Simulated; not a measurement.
# B8Ag4, PBE: a self-consistent calculation at fixed positions

Program: an electronic-structure code (development build), plane waves with its own PAW datasets. The cell is strained, with displaced atoms. It was generated, and needn't be a real material.

## Input

Lengths are in Å, energies in eV and positions fractional. Keys for the starting density, mixing and convergence are left out.

```yaml
crystal:
  lattice:
    - [1.378867, 2.517604, -3.292782]
    - [-2.970335, 5.113839, -0.035374]
    - [2.928398, -0.046269, 3.334691]
  atoms:
    - { symbol: B, position: [0.415804, 0.122695, 0.91049] }
    - { symbol: B, position: [0.416352, 0.623394, 0.913156] }
    - { symbol: B, position: [0.926985, 0.375493, 0.421553] }
    - { symbol: B, position: [0.919988, 0.875491, 0.418865] }
    - { symbol: B, position: [0.08646, 0.132958, 0.597138] }
    - { symbol: B, position: [0.075371, 0.631449, 0.584371] }
    - { symbol: B, position: [0.588839, 0.371269, 0.077382] }
    - { symbol: B, position: [0.573542, 0.863194, 0.071129] }
    - { symbol: Ag, position: [0.989727, 0.996925, 0.992312] }
    - { symbol: Ag, position: [0.01123, 0.510763, 0.005261] }
    - { symbol: Ag, position: [0.509524, 0.245894, 0.484081] }
    - { symbol: Ag, position: [0.500908, 0.748828, 0.503249] }
kpoints:
  mp_grid: { grid: [5, 4, 5], shift: [0.5, 0.0, 0.0] }
magnetization:
  spin_polarized: false
scf:
  occupations: { method: fermi_dirac }
  lower_state_search: "off"
hamiltonian:
  pseudopotentials: { kind: paw }
  xc: pbe
basis:
  ecutwfc: 420
```

## Result

- Free energy: -31596.9250 eV per cell, -2633.0771 eV per atom (its zero depends on the PAW datasets)
- Energy extrapolated to zero smearing: -31596.8505 eV per cell
- Valence electrons: 100
- k-points at the start of the run: 51
- Spin: not polarised

Electrons near each atom are the smooth valence density's integral over a sphere (radii in Å: B 1.15, Ag 1.40). The spheres may overlap, only waves up to 11 Å⁻¹ are summed, and the values aren't ionic charges.

| Atom | Electrons |
|---|---|
| B 1 | 3.68 |
| B 2 | 3.72 |
| B 3 | 3.63 |
| B 4 | 3.61 |
| B 5 | 3.68 |
| B 6 | 3.70 |
| B 7 | 3.60 |
| B 8 | 3.65 |
| Ag 9 | 18.72 |
| Ag 10 | 18.74 |
| Ag 11 | 18.69 |
| Ag 12 | 18.73 |

Long-wave Fourier components of the smooth valence density, as its integral over the cell times exp(-iG·r), in electrons:

| h k l | d, Å | Re | Im |
|---|---|---|---|
| 0 1 0 | 5.375 | 0.23 | 1.51 |
| 0 0 1 | 4.001 | 0.15 | -0.39 |
| 1 0 0 | 3.939 | 0.05 | 0.70 |
| 0 1 -1 | 3.683 | 1.37 | -0.05 |
| 1 1 0 | 3.641 | 0.45 | 2.84 |
| 1 1 -1 | 3.553 | -1.91 | 1.93 |
| 1 0 -1 | 3.304 | 40.0 | -2.12 |
| 0 1 1 | 2.882 | -1.54 | 2.16 |
| 1 -1 0 | 2.855 | -0.90 | 0.59 |
| 1 2 -1 | 2.711 | 0.06 | -0.41 |
| 0 2 0 | 2.687 | -0.50 | -1.92 |
| 0 2 -1 | 2.546 | 39.6 | -1.39 |
| 1 2 0 | 2.535 | 39.4 | -1.09 |
| 1 0 1 | 2.483 | 38.6 | 0.23 |

This state isn't known to be the ground state.
